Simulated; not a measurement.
# Si2Eu2Pd2, PBE: a self-consistent calculation at fixed positions

Program: an electronic-structure code (development build), plane waves with its own PAW datasets. The cell is a known structure type with other elements put in, then strained and with its atoms displaced. It was generated, and needn't be a real material.

## Input

Lengths are in Å, energies in eV and positions fractional. Keys for the starting density, mixing and convergence are left out.

```yaml
crystal:
  lattice:
    - [4.412035, -0.102026, -0.012226]
    - [-2.294375, 3.68284, -0.132236]
    - [-0.02341, -0.305872, 8.190804]
  atoms:
    - { symbol: Si, position: [0.344199, 0.641367, 0.248118] }
    - { symbol: Si, position: [0.741022, 0.39683, 0.729208] }
    - { symbol: Eu, position: [0.023278, 0.020063, 0.007118] }
    - { symbol: Eu, position: [0.02263, 0.988127, 0.52091] }
    - { symbol: Pd, position: [0.308989, 0.630321, 0.741827] }
    - { symbol: Pd, position: [0.662575, 0.389261, 0.262696] }
kpoints:
  mp_grid: { grid: [5, 5, 3], shift: [0.5, 0.0, 0.0] }
magnetization:
  spin_polarized: false
scf:
  occupations: { method: fermi_dirac }
  lower_state_search: "off"
hamiltonian:
  pseudopotentials: { kind: paw }
  xc: pbe
basis:
  ecutwfc: 420
```

## Result

- Free energy: -32740.9103 eV per cell, -5456.8184 eV per atom (its zero depends on the PAW datasets)
- Energy extrapolated to zero smearing: -32740.0728 eV per cell
- Valence electrons: 78
- k-points at the start of the run: 38
- Spin: not polarised

Electrons near each atom are the smooth valence density's integral over a sphere (radii in Å: Si 1.40, Eu 1.40, Pd 1.40). The spheres may overlap, only waves up to 11 Å⁻¹ are summed, and the values aren't ionic charges.

| Atom | Electrons |
|---|---|
| Si 1 | 3.48 |
| Si 2 | 3.68 |
| Eu 3 | 14.69 |
| Eu 4 | 14.77 |
| Pd 5 | 17.54 |
| Pd 6 | 17.46 |

Long-wave Fourier components of the smooth valence density, as its integral over the cell times exp(-iG·r), in electrons:

| h k l | d, Å | Re | Im |
|---|---|---|---|
| 0 0 1 | 8.173 | -2.52 | 1.34 |
| 0 0 2 | 4.087 | -8.36 | -4.08 |
| 1 -1 0 | 3.848 | 13.5 | -3.74 |
| 1 0 0 | 3.688 | 9.50 | -4.04 |
| 0 1 0 | 3.621 | 0.46 | 0.91 |
| 1 -1 1 | 3.526 | -20.5 | -0.55 |
| 1 -1 -1 | 3.438 | 22.1 | 5.97 |
| 1 0 -1 | 3.420 | -19.3 | -4.32 |
| 0 1 -1 | 3.407 | 17.0 | -3.55 |
| 1 0 1 | 3.306 | 20.7 | 3.12 |
| 0 1 1 | 3.222 | -13.9 | -0.07 |
| 1 -1 2 | 2.849 | 26.9 | -4.05 |
| 0 1 -2 | 2.818 | 32.8 | 1.82 |
| 1 0 -2 | 2.802 | 30.3 | 1.92 |

This state isn't known to be the ground state.
